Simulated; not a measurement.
# Si4Tb2Rh4, r2SCAN: a self-consistent calculation at fixed positions

Program: an electronic-structure code (development build), plane waves with its own PAW datasets. The cell matches entry 1538975 of the Crystallography Open Database, at 1.022 times its volume per atom.

## Input

Lengths are in Å, energies in eV and positions fractional. Keys for the starting density, mixing and convergence are left out.

```yaml
crystal:
  lattice:
    - [0.0, 4.06006615, 0.0]
    - [2.03003307, -2.03003307, 5.01590906]
    - [-4.06006615, 0.0, 10.03181811]
  atoms:
    - { symbol: Si, position: [0.1875, 0.375, 0.1875], spin: 0.0 }
    - { symbol: Si, position: [0.6875, 0.375, 0.6875], spin: 0.0 }
    - { symbol: Si, position: [0.3125, 0.625, 0.3125], spin: 0.0 }
    - { symbol: Si, position: [0.8125, 0.625, 0.8125], spin: 0.0 }
    - { symbol: Tb, position: [0.0, 0.0, 0.0], spin: 6.0 }
    - { symbol: Tb, position: [0.5, 0.0, 0.5], spin: -6.0 }
    - { symbol: Rh, position: [0.125, 0.25, 0.625], spin: 1.0 }
    - { symbol: Rh, position: [0.625, 0.25, 0.125], spin: -1.0 }
    - { symbol: Rh, position: [0.375, 0.75, 0.875], spin: 1.0 }
    - { symbol: Rh, position: [0.875, 0.75, 0.375], spin: -1.0 }
kpoints:
  mp_grid: { grid: [5, 5, 3], shift: [0.0, 0.5, 0.0] }
magnetization:
  spin_polarized: true
scf:
  occupations: { method: fermi_dirac }
hamiltonian:
  pseudopotentials: { kind: paw }
  xc: r2scan
basis:
  ecutwfc: 500
```

## Result

- Free energy: -48143.0368 eV per cell, -4814.3037 eV per atom (its zero depends on the PAW datasets)
- Energy extrapolated to zero smearing: -48142.9507 eV per cell
- Valence electrons: 122
- k-points at the start of the run: 24
- Spin: collinear
- Total spin moment of the cell: about 0.0 μB

Electrons near each atom are the smooth valence density's integral over a sphere (radii in Å: Si 1.40, Tb 1.40, Rh 1.40). The spheres may overlap, only waves up to 11 Å⁻¹ are summed, and the values aren't ionic charges. The spin moments are the program's own, from other spheres that don't overlap.

| Atom | Electrons | Spin moment, μB |
|---|---|---|
| Si 1 | 3.89 | 0.00 |
| Si 2 | 3.89 | 0.00 |
| Si 3 | 3.89 | 0.00 |
| Si 4 | 3.89 | 0.00 |
| Tb 5 | 16.69 | 6.01 |
| Tb 6 | 16.69 | -6.01 |
| Rh 7 | 16.62 | 0.00 |
| Rh 8 | 16.62 | 0.00 |
| Rh 9 | 16.62 | 0.00 |
| Rh 10 | 16.62 | 0.00 |

Long-wave Fourier components of the smooth valence density, as its integral over the cell times exp(-iG·r), in electrons:

| h k l | d, Å | Re | Im |
|---|---|---|---|
| 0 1 2 | 5.016 | -26.4 | 0.00 |
| 1 0 1 | 3.764 | 21.7 | 0.00 |
| 1 -1 -1 | 3.764 | 21.7 | 0.00 |
| 0 1 0 | 3.764 | 21.7 | 0.00 |
| 0 0 2 | 3.764 | 21.7 | 0.00 |
| 1 0 -1 | 2.871 | -15.5 | 0.00 |
| 1 -1 1 | 2.871 | -15.5 | 0.00 |
| 1 1 3 | 2.581 | 22.0 | 0.00 |
| 1 -2 -3 | 2.581 | 22.0 | 0.00 |
| 0 2 2 | 2.581 | 21.9 | 0.00 |
| 0 1 4 | 2.581 | 21.9 | 0.00 |
| 0 2 4 | 2.508 | 53.1 | 0.00 |
| 1 1 1 | 2.492 | 55.1 | 0.00 |
| 1 -2 -1 | 2.492 | 55.1 | 0.00 |

This state isn't known to be the ground state. An open f shell has many self-consistent states, and a run often ends in a higher one.
